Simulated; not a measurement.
# Cr8Si8, PBE: a self-consistent calculation at fixed positions

Program: an electronic-structure code (development build), plane waves with its own PAW datasets. The cell is a slab in vacuum. It was generated, and needn't be a real material.

## Input

Lengths are in Å, energies in eV and positions fractional. Keys for the starting density, mixing and convergence are left out.

```yaml
crystal:
  lattice:
    - [4.671198, 0.0, 0.0]
    - [-0.011045, 4.658409, 0.0]
    - [0.0, 0.0, 18.778762]
  atoms:
    - { symbol: Cr, position: [0.151829, 0.128293, 0.220347] }
    - { symbol: Cr, position: [0.152135, 0.114018, 0.470803] }
    - { symbol: Cr, position: [0.653364, 0.348662, 0.154898] }
    - { symbol: Cr, position: [0.647251, 0.355386, 0.40296] }
    - { symbol: Cr, position: [0.870565, 0.64539, 0.027327] }
    - { symbol: Cr, position: [0.861781, 0.633675, 0.278987] }
    - { symbol: Cr, position: [0.358102, 0.852517, 0.09818] }
    - { symbol: Cr, position: [0.368981, 0.849565, 0.347259] }
    - { symbol: Si, position: [0.852735, 0.84883, 0.147316] }
    - { symbol: Si, position: [0.871015, 0.83759, 0.39909] }
    - { symbol: Si, position: [0.358415, 0.639427, 0.226593] }
    - { symbol: Si, position: [0.360041, 0.638103, 0.475192] }
    - { symbol: Si, position: [0.161379, 0.339736, 0.10166] }
    - { symbol: Si, position: [0.170811, 0.347942, 0.349213] }
    - { symbol: Si, position: [0.660647, 0.156553, 0.023268] }
    - { symbol: Si, position: [0.656817, 0.134961, 0.27573] }
kpoints:
  mp_grid: { grid: [4, 4, 1], shift: [0.0, 0.0, 0.0] }
magnetization:
  spin_polarized: false
scf:
  occupations: { method: fermi_dirac }
  lower_state_search: "off"
hamiltonian:
  pseudopotentials: { kind: paw }
  xc: pbe
basis:
  ecutwfc: 420
```

## Result

- Free energy: -32104.6433 eV per cell, -2006.5402 eV per atom (its zero depends on the PAW datasets)
- Energy extrapolated to zero smearing: -32104.2882 eV per cell
- Valence electrons: 144
- k-points at the start of the run: 10
- Spin: not polarised

Electrons near each atom are the smooth valence density's integral over a sphere (radii in Å: Cr 1.40, Si 1.40). The spheres may overlap, only waves up to 11 Å⁻¹ are summed, and the values aren't ionic charges.

| Atom | Electrons |
|---|---|
| Cr 1 | 13.79 |
| Cr 2 | 13.36 |
| Cr 3 | 13.76 |
| Cr 4 | 13.60 |
| Cr 5 | 13.29 |
| Cr 6 | 13.77 |
| Cr 7 | 13.58 |
| Cr 8 | 13.82 |
| Si 9 | 3.76 |
| Si 10 | 3.69 |
| Si 11 | 3.75 |
| Si 12 | 3.35 |
| Si 13 | 3.64 |
| Si 14 | 3.74 |
| Si 15 | 3.26 |
| Si 16 | 3.76 |

Long-wave Fourier components of the smooth valence density, as the integral over the cell of the density times exp(-iG·r), in electrons:

| h k l | d, Å | Re | Im |
|---|---|---|---|
| 0 0 1 | 18.779 | -0.12 | -90.5 |
| 0 0 2 | 9.389 | -0.41 | 0.36 |
| 0 0 3 | 6.260 | -0.12 | -26.7 |
| 0 0 4 | 4.695 | -0.77 | 1.14 |
| 1 0 0 | 4.671 | -0.26 | -0.56 |
| 0 1 0 | 4.658 | 1.67 | 1.83 |
| 1 0 1 | 4.533 | 1.74 | 14.8 |
| 1 0 -1 | 4.533 | 1.96 | 8.87 |
| 0 1 1 | 4.521 | -6.27 | 12.9 |
| 0 1 -1 | 4.521 | -7.27 | 14.0 |
| 1 0 2 | 4.182 | 0.31 | -1.59 |
| 1 0 -2 | 4.182 | 1.10 | 0.40 |
| 0 1 2 | 4.173 | 0.41 | 0.54 |
| 0 1 -2 | 4.173 | 1.66 | 2.02 |

This state isn't known to be the ground state. Spin polarisation was switched off, and a magnetic state may lie much lower.
